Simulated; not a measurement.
# H2Ga2Si2, PBE: a self-consistent calculation at fixed positions

Program: an electronic-structure code (development build), plane waves with its own PAW datasets. The cell is a known structure type with other elements put in, then strained and with its atoms displaced. It was generated, and needn't be a real material.

## Input

Lengths are in Å, energies in eV and positions fractional. Keys for the starting density, mixing and convergence are left out.

```yaml
crystal:
  lattice:
    - [3.026609, 0.006333, -0.062547]
    - [0.006333, 3.034617, 0.001954]
    - [-0.157709, 0.004927, 7.440643]
  atoms:
    - { symbol: H, position: [0.746124, 0.745186, 0.731376] }
    - { symbol: H, position: [0.248955, 0.257566, 0.266713] }
    - { symbol: Ga, position: [0.250279, 0.251266, 0.908078] }
    - { symbol: Ga, position: [0.764118, 0.762475, 0.092829] }
    - { symbol: Si, position: [0.749488, 0.734176, 0.421302] }
    - { symbol: Si, position: [0.249372, 0.251775, 0.585142] }
kpoints:
  mp_grid: { grid: [6, 6, 3], shift: [0.0, 0.0, 0.0] }
magnetization:
  spin_polarized: false
scf:
  occupations: { method: fermi_dirac }
  lower_state_search: "off"
hamiltonian:
  pseudopotentials: { kind: paw }
  xc: pbe
basis:
  ecutwfc: 420
```

## Result

- Free energy: -8865.5288 eV per cell, -1477.5881 eV per atom (its zero depends on the PAW datasets)
- Energy extrapolated to zero smearing: -8865.4995 eV per cell
- Valence electrons: 36
- k-points at the start of the run: 56
- Spin: not polarised

Electrons near each atom are the smooth valence density's integral over a sphere (radii in Å: H 0.66, Ga 1.40, Si 1.40). The spheres may overlap, only waves up to 11 Å⁻¹ are summed, and the values aren't ionic charges.

| Atom | Electrons |
|---|---|
| H 1 | 0.55 |
| H 2 | 0.55 |
| Ga 3 | 12.30 |
| Ga 4 | 12.27 |
| Si 5 | 3.52 |
| Si 6 | 3.55 |

Long-wave Fourier components of the smooth valence density, as its integral over the cell times exp(-iG·r), in electrons:

| h k l | d, Å | Re | Im |
|---|---|---|---|
| 0 0 1 | 7.436 | 14.3 | 0.05 |
| 0 0 2 | 3.718 | 8.30 | -0.13 |
| 0 1 0 | 3.035 | 0.46 | -0.04 |
| 1 0 0 | 3.025 | 0.79 | -0.04 |
| 1 0 -1 | 2.844 | -8.63 | 0.37 |
| 0 1 1 | 2.811 | 9.78 | -0.44 |
| 0 1 -1 | 2.808 | -8.54 | 0.30 |
| 1 0 1 | 2.762 | 9.64 | -0.52 |
| 0 0 3 | 2.479 | -2.44 | 0.04 |
| 1 0 -2 | 2.396 | -13.7 | 0.59 |
| 0 1 2 | 2.353 | 14.1 | -0.70 |
| 0 1 -2 | 2.349 | -13.7 | 0.58 |
| 1 0 2 | 2.300 | 14.1 | -0.70 |
| 1 1 0 | 2.147 | -15.8 | 1.27 |

This state isn't known to be the ground state.
